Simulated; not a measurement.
# Pb4Cl8, r2SCAN: a self-consistent calculation at fixed positions

Program: an electronic-structure code (development build), plane waves with its own PAW datasets. The cell is a slab in vacuum. It was generated, and needn't be a real material.

## Input

Lengths are in Å, energies in eV and positions fractional. Keys for the starting density, mixing and convergence are left out.

```yaml
crystal:
  lattice:
    - [9.291162, 0.0, 0.0]
    - [-0.06534, -4.5993, 0.0]
    - [0.0, 0.0, 24.18741491]
  atoms:
    - { symbol: Pb, position: [0.101165, 0.246358, 0.64857758] }
    - { symbol: Pb, position: [0.915519, 0.747987, 0.47591246] }
    - { symbol: Pb, position: [0.601734, 0.757491, 0.63793625] }
    - { symbol: Pb, position: [0.404423, 0.237087, 0.48750193] }
    - { symbol: Cl, position: [0.076832, 0.236508, 0.51538697] }
    - { symbol: Cl, position: [0.931633, 0.734718, 0.61081086] }
    - { symbol: Cl, position: [0.577115, 0.739482, 0.4420202] }
    - { symbol: Cl, position: [0.412591, 0.239357, 0.35142243] }
    - { symbol: Cl, position: [0.841009, 0.24192, 0.38797556] }
    - { symbol: Cl, position: [0.166621, 0.738679, 0.40625706] }
    - { symbol: Cl, position: [0.338018, 0.738768, 0.5692304] }
    - { symbol: Cl, position: [0.671811, 0.233819, 0.55418019] }
kpoints:
  mp_grid: { grid: [2, 4, 1], shift: [0.5, 0.0, 0.0] }
magnetization:
  spin_polarized: false
scf:
  occupations: { method: fermi_dirac }
  lower_state_search: "off"
hamiltonian:
  pseudopotentials: { kind: paw }
  xc: r2scan
efield:
  axis: 3
  dipole_correction: true
basis:
  ecutwfc: 500
```

## Result

- Free energy: -56359.1209 eV per cell, -4696.5934 eV per atom (its zero depends on the PAW datasets)
- Energy extrapolated to zero smearing: -56358.8970 eV per cell
- Valence electrons: 112
- k-points at the start of the run: 4
- Spin: not polarised

Electrons near each atom are the smooth valence density's integral over a sphere (radii in Å: Pb 1.40, Cl 1.28). The spheres may overlap, only waves up to 11 Å⁻¹ are summed, and the values aren't ionic charges.

| Atom | Electrons |
|---|---|
| Pb 1 | 11.72 |
| Pb 2 | 11.70 |
| Pb 3 | 11.71 |
| Pb 4 | 11.67 |
| Cl 5 | 6.18 |
| Cl 6 | 6.15 |
| Cl 7 | 6.11 |
| Cl 8 | 5.91 |
| Cl 9 | 6.02 |
| Cl 10 | 6.04 |
| Cl 11 | 6.15 |
| Cl 12 | 6.13 |

Long-wave Fourier components of the smooth valence density, as its integral over the cell times exp(-iG·r), in electrons:

| h k l | d, Å | Re | Im |
|---|---|---|---|
| 0 0 1 | 24.187 | -91.2 | 12.2 |
| 0 0 2 | 12.094 | 43.8 | -13.1 |
| 1 0 0 | 9.290 | 1.16 | -1.31 |
| 1 0 1 | 8.672 | -2.44 | 4.44 |
| 1 0 -1 | 8.672 | 0.72 | -3.26 |
| 0 0 3 | 8.062 | -1.17 | 1.76 |
| 1 0 2 | 7.367 | 1.93 | -2.60 |
| 1 0 -2 | 7.367 | -1.85 | 3.37 |
| 1 0 3 | 6.089 | 0.49 | -1.91 |
| 1 0 -3 | 6.089 | 1.42 | 2.70 |
| 0 0 4 | 6.047 | -14.1 | 12.8 |
| 1 0 4 | 5.068 | -3.56 | 3.89 |
| 1 0 -4 | 5.068 | 0.56 | -10.2 |
| 0 0 5 | 4.838 | 3.13 | -19.8 |

This state isn't known to be the ground state.
